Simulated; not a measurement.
# O4Rb2Nd2, PBE: a self-consistent calculation at fixed positions

Program: an electronic-structure code (development build), plane waves with its own PAW datasets. The cell is a known structure type with other elements put in, then strained and with its atoms displaced. It was generated, and needn't be a real material.

## Input

Lengths are in Å, energies in eV and positions fractional. Keys for the starting density, mixing and convergence are left out.

```yaml
crystal:
  lattice:
    - [3.490447, -0.056653, 0.019026]
    - [-1.794286, 3.114512, 0.036834]
    - [0.071089, 0.199961, 13.591433]
  atoms:
    - { symbol: O, position: [0.352699, 0.688431, 0.433432] }
    - { symbol: O, position: [0.639752, 0.345195, 0.934677] }
    - { symbol: O, position: [0.36144, 0.660351, 0.068493] }
    - { symbol: O, position: [0.674677, 0.306339, 0.572616] }
    - { symbol: Rb, position: [0.675322, 0.343066, 0.248801] }
    - { symbol: Rb, position: [0.356159, 0.668609, 0.751683] }
    - { symbol: Nd, position: [0.975681, 0.979837, 0.499514] }
    - { symbol: Nd, position: [0.012097, 0.015061, 0.993629] }
kpoints:
  mp_grid: { grid: [6, 6, 2], shift: [0.5, 0.5, 0.5] }
magnetization:
  spin_polarized: false
scf:
  occupations: { method: fermi_dirac }
  lower_state_search: "off"
hamiltonian:
  pseudopotentials: { kind: paw }
  xc: pbe
basis:
  ecutwfc: 420
```

## Result

- Free energy: -23471.7698 eV per cell, -2933.9712 eV per atom (its zero depends on the PAW datasets)
- Energy extrapolated to zero smearing: -23471.2600 eV per cell
- Valence electrons: 70
- k-points at the start of the run: 36
- Spin: not polarised

Electrons near each atom are the smooth valence density's integral over a sphere (radii in Å: O 0.95, Rb 1.40, Nd 1.40). The spheres may overlap, only waves up to 11 Å⁻¹ are summed, and the values aren't ionic charges.

| Atom | Electrons |
|---|---|
| O 1 | 5.72 |
| O 2 | 5.76 |
| O 3 | 5.68 |
| O 4 | 5.68 |
| Rb 5 | 7.50 |
| Rb 6 | 7.50 |
| Nd 7 | 11.96 |
| Nd 8 | 12.05 |

Long-wave Fourier components of the smooth valence density, as its integral over the cell times exp(-iG·r), in electrons:

| h k l | d, Å | Re | Im |
|---|---|---|---|
| 0 0 1 | 13.586 | 0.23 | 0.59 |
| 0 0 2 | 6.793 | 23.8 | 0.58 |
| 0 0 3 | 4.529 | 0.14 | 1.12 |
| 0 0 4 | 3.397 | 21.8 | 1.43 |
| 0 1 0 | 3.084 | 0.56 | 0.41 |
| 1 -1 0 | 3.080 | 1.58 | 1.08 |
| 0 1 1 | 3.027 | -1.92 | -0.91 |
| 1 -1 -1 | 3.007 | 3.26 | -1.04 |
| 1 -1 1 | 3.000 | 1.72 | -0.28 |
| 1 0 0 | 2.995 | -2.12 | 1.38 |
| 0 1 -1 | 2.988 | -1.33 | -1.90 |
| 1 0 1 | 2.940 | -0.20 | -1.89 |
| 1 0 -1 | 2.910 | -1.62 | -1.55 |
| 0 1 2 | 2.840 | 10.1 | 0.69 |

This state isn't known to be the ground state.
